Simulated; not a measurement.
# Nd2N2, r2SCAN: a self-consistent calculation at fixed positions

Program: an electronic-structure code (development build), plane waves with its own PAW datasets. The cell is a known structure type with other elements put in, at an estimated volume. It was generated, and needn't be a real material.

## Input

Lengths are in Å, energies in eV and positions fractional. Keys for the starting density, mixing and convergence are left out.

```yaml
crystal:
  lattice:
    - [5.04445347, 2.52222673, 2.52222673]
    - [2.52222673, 5.04445347, 2.52222673]
    - [2.52222673, 2.52222673, 5.04445347]
  atoms:
    - { symbol: Nd, position: [0.0, 0.0, 0.0], spin: 3.0 }
    - { symbol: Nd, position: [0.5, 0.5, 0.5], spin: 3.0 }
    - { symbol: "N", position: [0.25, 0.25, 0.25] }
    - { symbol: "N", position: [0.75, 0.75, 0.75] }
kpoints:
  mp_grid: { grid: [6, 6, 6], shift: [0.5, 0.5, 0.5] }
magnetization:
  spin_polarized: true
scf:
  occupations: { method: fermi_dirac, width: 0.0163 }
  lower_state_search: "off"
hamiltonian:
  pseudopotentials: { kind: paw }
  xc: r2scan
basis:
  ecutwfc: 500
```

## Result

- Free energy: -15466.6906 eV per cell, -3866.6726 eV per atom (its zero depends on the PAW datasets)
- Energy extrapolated to zero smearing: -15466.6905 eV per cell
- Valence electrons: 38
- k-points at the start of the run: 28
- Spin: collinear
- Total spin moment of the cell: about 6.0 μB

Electrons near each atom are the smooth valence density's integral over a sphere (radii in Å: Nd 1.40, N 1.02). The spheres may overlap, only waves up to 11 Å⁻¹ are summed, and the values aren't ionic charges. The spin moments are the program's own, from other spheres that don't overlap.

| Atom | Electrons | Spin moment, μB |
|---|---|---|
| Nd 1 | 11.62 | 2.94 |
| Nd 2 | 11.62 | 2.94 |
| N 3 | 4.84 | -0.13 |
| N 4 | 4.84 | -0.13 |

Long-wave Fourier components of the smooth valence density, as its integral over the cell times exp(-iG·r), in electrons:

| h k l | d, Å | Re | Im |
|---|---|---|---|
| 0 1 1 | 2.912 | 5.74 | 0.00 |
| 1 0 1 | 2.912 | 5.74 | 0.00 |
| 1 1 0 | 2.912 | 5.74 | 0.00 |
| 2 2 2 | 2.912 | 5.74 | 0.00 |
| 1 2 1 | 2.522 | 16.3 | 0.00 |
| 2 1 1 | 2.522 | 16.3 | 0.00 |
| 1 1 2 | 2.522 | 16.3 | 0.00 |
| 1 -1 0 | 1.784 | 7.55 | 0.00 |
| 0 1 -1 | 1.784 | 7.55 | 0.00 |
| 1 0 -1 | 1.784 | 7.55 | 0.00 |
| 2 3 3 | 1.784 | 7.56 | 0.00 |
| 3 2 3 | 1.784 | 7.56 | 0.00 |
| 3 3 2 | 1.784 | 7.56 | 0.00 |
| 0 2 0 | 1.521 | 0.21 | 0.00 |

This state isn't known to be the ground state. An open f shell has many self-consistent states, and a run often ends in a higher one.
